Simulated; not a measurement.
# F6I2Sn4, PBE: a self-consistent calculation at fixed positions

Program: an electronic-structure code (development build), plane waves with its own PAW datasets. The cell is a slab in vacuum. It was generated, and needn't be a real material.

## Input

Lengths are in Å, energies in eV and positions fractional. Keys for the starting density, mixing and convergence are left out.

```yaml
crystal:
  lattice:
    - [7.190371, 0.0, 0.0]
    - [0.08506, 9.438647, 0.0]
    - [0.0, 0.0, 14.226373]
  atoms:
    - { symbol: F, position: [0.261935, 0.465921, 0.2124] }
    - { symbol: F, position: [0.528899, 0.967122, 0.07322] }
    - { symbol: F, position: [0.276586, 0.032962, 0.207032] }
    - { symbol: F, position: [0.522803, 0.53411, 0.075684] }
    - { symbol: I, position: [0.934105, 0.747769, 0.15241] }
    - { symbol: I, position: [0.893434, 0.243406, 0.14574] }
    - { symbol: F, position: [0.428765, 0.746275, 0.229777] }
    - { symbol: F, position: [0.396553, 0.250408, 0.066167] }
    - { symbol: Sn, position: [0.581725, 0.566775, 0.238694] }
    - { symbol: Sn, position: [0.238108, 0.061204, 0.044853] }
    - { symbol: Sn, position: [0.538894, 0.924565, 0.257892] }
    - { symbol: Sn, position: [0.238362, 0.432721, 0.039978] }
kpoints:
  mp_grid: { grid: [3, 2, 1], shift: [0.5, 0.0, 0.0] }
magnetization:
  spin_polarized: false
scf:
  occupations: { method: fermi_dirac }
  lower_state_search: "off"
hamiltonian:
  pseudopotentials: { kind: paw }
  xc: pbe
basis:
  ecutwfc: 420
```

## Result

- Free energy: -43974.4351 eV per cell, -3664.5363 eV per atom (its zero depends on the PAW datasets)
- Energy extrapolated to zero smearing: -43974.4350 eV per cell
- Valence electrons: 132
- k-points at the start of the run: 4
- Spin: not polarised

Electrons near each atom are the smooth valence density's integral over a sphere (radii in Å: F 0.96, I 1.40, Sn 1.40). The spheres may overlap, only waves up to 11 Å⁻¹ are summed, and the values aren't ionic charges.

| Atom | Electrons |
|---|---|
| F 1 | 6.60 |
| F 2 | 6.61 |
| F 3 | 6.64 |
| F 4 | 6.63 |
| I 5 | 15.03 |
| I 6 | 15.04 |
| F 7 | 6.80 |
| F 8 | 6.70 |
| Sn 9 | 12.00 |
| Sn 10 | 11.95 |
| Sn 11 | 12.15 |
| Sn 12 | 11.95 |

Long-wave Fourier components of the smooth valence density, as the integral over the cell of the density times exp(-iG·r), in electrons:

| h k l | d, Å | Re | Im |
|---|---|---|---|
| 0 0 1 | 14.226 | 69.2 | -90.3 |
| 0 1 0 | 9.439 | 0.13 | 0.92 |
| 0 1 1 | 7.865 | 10.2 | -13.4 |
| 0 1 -1 | 7.865 | -11.6 | -13.2 |
| 1 0 0 | 7.190 | -20.8 | -17.8 |
| 0 0 2 | 7.113 | -18.1 | -66.6 |
| 1 0 1 | 6.417 | -3.14 | -2.41 |
| 1 0 -1 | 6.417 | 0.34 | -34.8 |
| 1 1 0 | 5.745 | -14.7 | -13.0 |
| 1 -1 0 | 5.695 | 12.9 | 8.90 |
| 0 1 2 | 5.681 | -6.53 | -24.2 |
| 0 1 -2 | 5.681 | 7.67 | -26.6 |
| 1 1 1 | 5.327 | -23.8 | 7.35 |
| 1 1 -1 | 5.327 | 4.50 | -4.74 |

This state isn't known to be the ground state.
